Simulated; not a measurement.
# B3, r2SCAN: a self-consistent calculation at fixed positions

Program: an electronic-structure code (development build), plane waves with its own PAW datasets. The system is an isolated atom, molecule or cluster in a periodic box.

## Input

Lengths are in Å, energies in eV and positions fractional. Keys for the starting density, mixing and convergence are left out.

```yaml
crystal:
  lattice:
    - [10.235794, 0.0, 0.0]
    - [0.0, 9.815857, 0.0]
    - [0.0, 0.0, 9.741381]
  atoms:
    - { symbol: B, position: [0.474715054, 0.507456773, 0.428909463] }
    - { symbol: B, position: [0.591807853, 0.425655207, 0.518230387] }
    - { symbol: B, position: [0.408192147, 0.574344793, 0.571090537] }
kpoints:
  mp_grid: { grid: [1, 1, 1], shift: [0.0, 0.0, 0.0] }
magnetization:
  spin_polarized: false
scf:
  occupations: { method: methfessel_paxton, width: 0.0617 }
  lower_state_search: "off"
hamiltonian:
  pseudopotentials: { kind: paw }
  xc: r2scan
total_charge: -1
basis:
  ecutwfc: 500
```

## Result

- Free energy: -461.9878 eV per cell, -153.9959 eV per atom (its zero depends on the PAW datasets)
- Energy extrapolated to zero smearing: -461.9878 eV per cell
- Valence electrons: 10
- k-points at the start of the run: 1
- Spin: not polarised

Electrons near each atom are the smooth valence density's integral over a sphere (radii in Å: B 1.15). The spheres may overlap, only waves up to 11 Å⁻¹ are summed, and the values aren't ionic charges.

| Atom | Electrons |
|---|---|
| B 1 | 2.70 |
| B 2 | 2.29 |
| B 3 | 2.30 |

Long-wave Fourier components of the smooth valence density, as its integral over the cell times exp(-iG·r), in electrons:

| h k l | d, Å | Re | Im |
|---|---|---|---|
| 1 0 0 | 10.236 | -7.97 | -0.50 |
| 0 1 0 | 9.816 | -8.27 | 0.15 |
| 0 0 1 | 9.741 | -8.36 | 0.25 |
| 1 1 0 | 7.085 | 8.03 | 0.31 |
| 1 -1 0 | 7.085 | 5.31 | 0.58 |
| 1 0 1 | 7.056 | 7.01 | 0.27 |
| 1 0 -1 | 7.056 | 6.39 | 0.25 |
| 0 1 1 | 6.914 | 6.61 | -0.06 |
| 0 1 -1 | 6.914 | 7.29 | 0.06 |
| 1 1 1 | 5.730 | -6.77 | -0.02 |
| 1 1 -1 | 5.730 | -6.81 | -0.43 |
| 1 -1 1 | 5.730 | -4.94 | -0.73 |
| 1 -1 -1 | 5.730 | -4.01 | 0.17 |
| 2 0 0 | 5.118 | 3.94 | 0.74 |

This state isn't known to be the ground state.
